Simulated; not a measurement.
# ZrF5, a composed functional: a self-consistent calculation at fixed positions

Program: an electronic-structure code (development build), plane waves with its own PAW datasets. The system is an isolated atom, molecule or cluster in a periodic box.

## Input

Lengths are in Å, energies in eV and positions fractional. Keys for the starting density, mixing and convergence are left out.

```yaml
crystal:
  lattice:
    - [12.519111, 0.0, 0.0]
    - [0.0, 12.519111, 0.0]
    - [0.0, 0.0, 12.519111]
  atoms:
    - { symbol: Zr, position: [0.5, 0.5, 0.5] }
    - { symbol: F, position: [0.5, 0.5, 0.65240773] }
    - { symbol: F, position: [0.65240773, 0.5, 0.5] }
    - { symbol: F, position: [0.5, 0.5, 0.34759227] }
    - { symbol: F, position: [0.5, 0.34759227, 0.5] }
    - { symbol: F, position: [0.34759227, 0.5, 0.5] }
kpoints:
  mp_grid: { grid: [1, 1, 1], shift: [0.0, 0.0, 0.0] }
magnetization:
  spin_polarized: false
scf:
  occupations: { method: fermi_dirac }
  lower_state_search: "off"
hamiltonian:
  pseudopotentials: { kind: paw }
  xc: { exchange: { rpw86: 0.35, rpbe: 0.65 }, correlation: lyp }
basis:
  ecutwfc: 420
```

## Result

- Free energy: -8268.3868 eV per cell, -1378.0645 eV per atom (its zero depends on the PAW datasets)
- Energy extrapolated to zero smearing: -8268.2370 eV per cell
- Valence electrons: 47
- k-points at the start of the run: 1
- Spin: not polarised

Electrons near each atom are the smooth valence density's integral over a sphere (radii in Å: Zr 1.40, F 0.96). The spheres may overlap, only waves up to 11 Å⁻¹ are summed, and the values aren't ionic charges.

| Atom | Electrons |
|---|---|
| Zr 1 | 11.05 |
| F 2 | 6.66 |
| F 3 | 6.66 |
| F 4 | 6.66 |
| F 5 | 6.64 |
| F 6 | 6.66 |

Long-wave Fourier components of the smooth valence density, as its integral over the cell times exp(-iG·r), in electrons:

| h k l | d, Å | Re | Im |
|---|---|---|---|
| 0 0 1 | 12.519 | -39.9 | 0.00 |
| 0 1 0 | 12.519 | -43.0 | -5.88 |
| 1 0 0 | 12.519 | -39.9 | 0.00 |
| 0 1 1 | 8.852 | 36.0 | 5.79 |
| 0 1 -1 | 8.852 | 36.0 | 5.79 |
| 1 0 1 | 8.852 | 33.0 | 0.00 |
| 1 0 -1 | 8.852 | 33.0 | 0.00 |
| 1 1 0 | 8.852 | 36.0 | 5.79 |
| 1 -1 0 | 8.852 | 36.0 | -5.79 |
| 1 1 1 | 7.228 | -29.3 | -5.69 |
| 1 1 -1 | 7.228 | -29.3 | -5.69 |
| 1 -1 1 | 7.228 | -29.3 | 5.69 |
| 1 -1 -1 | 7.228 | -29.3 | 5.69 |
| 0 0 2 | 6.260 | 24.8 | 0.00 |

This state isn't known to be the ground state.
